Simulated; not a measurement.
# In2Sm2Ag4, a composed functional: a self-consistent calculation at fixed positions

Program: an electronic-structure code (development build), plane waves with its own PAW datasets. The cell is strained, with displaced atoms. It was generated, and needn't be a real material.

## Input

Lengths are in Å, energies in eV and positions fractional. Keys for the starting density, mixing and convergence are left out.

```yaml
crystal:
  lattice:
    - [-3.561109, 0.042414, 3.556862]
    - [3.584515, -0.027329, 3.580269]
    - [-0.069742, 7.369335, 0.015085]
  atoms:
    - { symbol: In, position: [0.008705, 0.976888, 0.976601] }
    - { symbol: In, position: [0.466601, 0.545111, 0.510214] }
    - { symbol: Sm, position: [0.940904, 0.960921, 0.490217] }
    - { symbol: Sm, position: [0.466342, 0.535081, 0.000937] }
    - { symbol: Ag, position: [0.974819, 0.499748, 0.254442] }
    - { symbol: Ag, position: [0.49105, 0.969771, 0.763331] }
    - { symbol: Ag, position: [0.990368, 0.51727, 0.758261] }
    - { symbol: Ag, position: [0.516964, 0.954382, 0.256666] }
kpoints:
  mp_grid: { grid: [4, 4, 3], shift: [0.0, 0.0, 0.0] }
magnetization:
  spin_polarized: false
scf:
  occupations: { method: fermi_dirac }
  lower_state_search: "off"
hamiltonian:
  pseudopotentials: { kind: paw }
  xc:
    exchange: { pbe: { weight: 1.0, kappa: 0.668, mu: 0.1846 } }
    correlation: pbe
basis:
  ecutwfc: 420
```

## Result

- Free energy: -57772.5312 eV per cell, -7221.5664 eV per atom (its zero depends on the PAW datasets)
- Energy extrapolated to zero smearing: -57771.6692 eV per cell
- Valence electrons: 134
- k-points at the start of the run: 26
- Spin: not polarised

Electrons near each atom are the smooth valence density's integral over a sphere (radii in Å: In 1.40, Sm 1.40, Ag 1.40). The spheres may overlap, only waves up to 11 Å⁻¹ are summed, and the values aren't ionic charges.

| Atom | Electrons |
|---|---|
| In 1 | 11.43 |
| In 2 | 11.44 |
| Sm 3 | 13.73 |
| Sm 4 | 13.72 |
| Ag 5 | 18.04 |
| Ag 6 | 18.11 |
| Ag 7 | 18.07 |
| Ag 8 | 18.10 |

Long-wave Fourier components of the smooth valence density, as its integral over the cell times exp(-iG·r), in electrons:

| h k l | d, Å | Re | Im |
|---|---|---|---|
| 0 0 1 | 7.368 | 1.09 | 1.45 |
| 0 1 0 | 5.066 | -0.65 | 19.7 |
| 1 0 0 | 5.033 | -0.46 | 3.52 |
| 0 1 -1 | 4.195 | -2.53 | -2.03 |
| 1 0 1 | 4.188 | 1.55 | -4.80 |
| 0 1 1 | 4.154 | -3.35 | -0.81 |
| 1 0 -1 | 4.124 | -7.17 | -5.41 |
| 0 0 2 | 3.684 | -19.3 | 8.48 |
| 1 -1 0 | 3.572 | -19.7 | 10.6 |
| 1 1 0 | 3.568 | -20.1 | -1.65 |
| 1 -1 1 | 3.239 | 2.61 | -2.61 |
| 1 1 1 | 3.217 | -0.82 | -2.95 |
| 1 1 -1 | 3.206 | 2.44 | -5.43 |
| 1 -1 -1 | 3.190 | -4.48 | -2.91 |

This state isn't known to be the ground state.
